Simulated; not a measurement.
# PbF4Sr, PBE: a self-consistent calculation at fixed positions

Program: an electronic-structure code (development build), plane waves with its own PAW datasets. The cell is a stack of two films. It was generated, and needn't be a real material.

## Input

Lengths are in Å, energies in eV and positions fractional. Keys for the starting density, mixing and convergence are left out.

```yaml
crystal:
  lattice:
    - [4.163271, 0.101013, 0.12242]
    - [1.994156, -3.581301, -0.010371]
    - [0.22935, 0.154851, 7.512552]
  atoms:
    - { symbol: Pb, position: [0.880215, 0.966935, 0.196389] }
    - { symbol: F, position: [0.117372, 0.309135, 0.305816] }
    - { symbol: F, position: [0.471859, 0.636652, 0.114783] }
    - { symbol: Sr, position: [0.835346, 0.745705, 0.699515] }
    - { symbol: F, position: [0.076753, 0.137289, 0.783845] }
    - { symbol: F, position: [0.449088, 0.356542, 0.581324] }
kpoints:
  mp_grid: { grid: [5, 5, 3], shift: [0.5, 0.0, 0.0] }
magnetization:
  spin_polarized: false
scf:
  occupations: { method: fermi_dirac }
  lower_state_search: "off"
hamiltonian:
  pseudopotentials: { kind: paw }
  xc: pbe
basis:
  ecutwfc: 420
```

## Result

- Free energy: -18690.1907 eV per cell, -3115.0318 eV per atom (its zero depends on the PAW datasets)
- Energy extrapolated to zero smearing: -18690.1907 eV per cell
- Valence electrons: 52
- k-points at the start of the run: 38
- Spin: not polarised

Electrons near each atom are the smooth valence density's integral over a sphere (radii in Å: Pb 1.40, F 0.96, Sr 1.40). The spheres may overlap, only waves up to 11 Å⁻¹ are summed, and the values aren't ionic charges.

| Atom | Electrons |
|---|---|
| Pb 1 | 11.81 |
| F 2 | 6.68 |
| F 3 | 6.69 |
| Sr 4 | 8.05 |
| F 5 | 6.71 |
| F 6 | 6.69 |

Long-wave Fourier components of the smooth valence density, as its integral over the cell times exp(-iG·r), in electrons:

| h k l | d, Å | Re | Im |
|---|---|---|---|
| 0 0 1 | 7.498 | -0.37 | -4.41 |
| 0 0 2 | 3.749 | -18.0 | -14.0 |
| 1 0 0 | 3.679 | 7.41 | 1.10 |
| 0 1 0 | 3.627 | 2.44 | -3.06 |
| 1 1 0 | 3.535 | 2.77 | 3.08 |
| 1 0 1 | 3.400 | 1.60 | 1.11 |
| 0 1 -1 | 3.315 | 3.48 | 8.44 |
| 1 1 1 | 3.236 | 8.48 | -10.7 |
| 0 1 1 | 3.217 | 5.60 | 6.01 |
| 1 0 -1 | 3.214 | 1.02 | 2.97 |
| 1 1 -1 | 3.159 | 4.58 | -2.12 |
| 1 0 2 | 2.725 | -10.0 | 6.80 |
| 0 1 -2 | 2.658 | -17.1 | -0.97 |
| 1 1 2 | 2.613 | 12.7 | -5.44 |

This state isn't known to be the ground state.
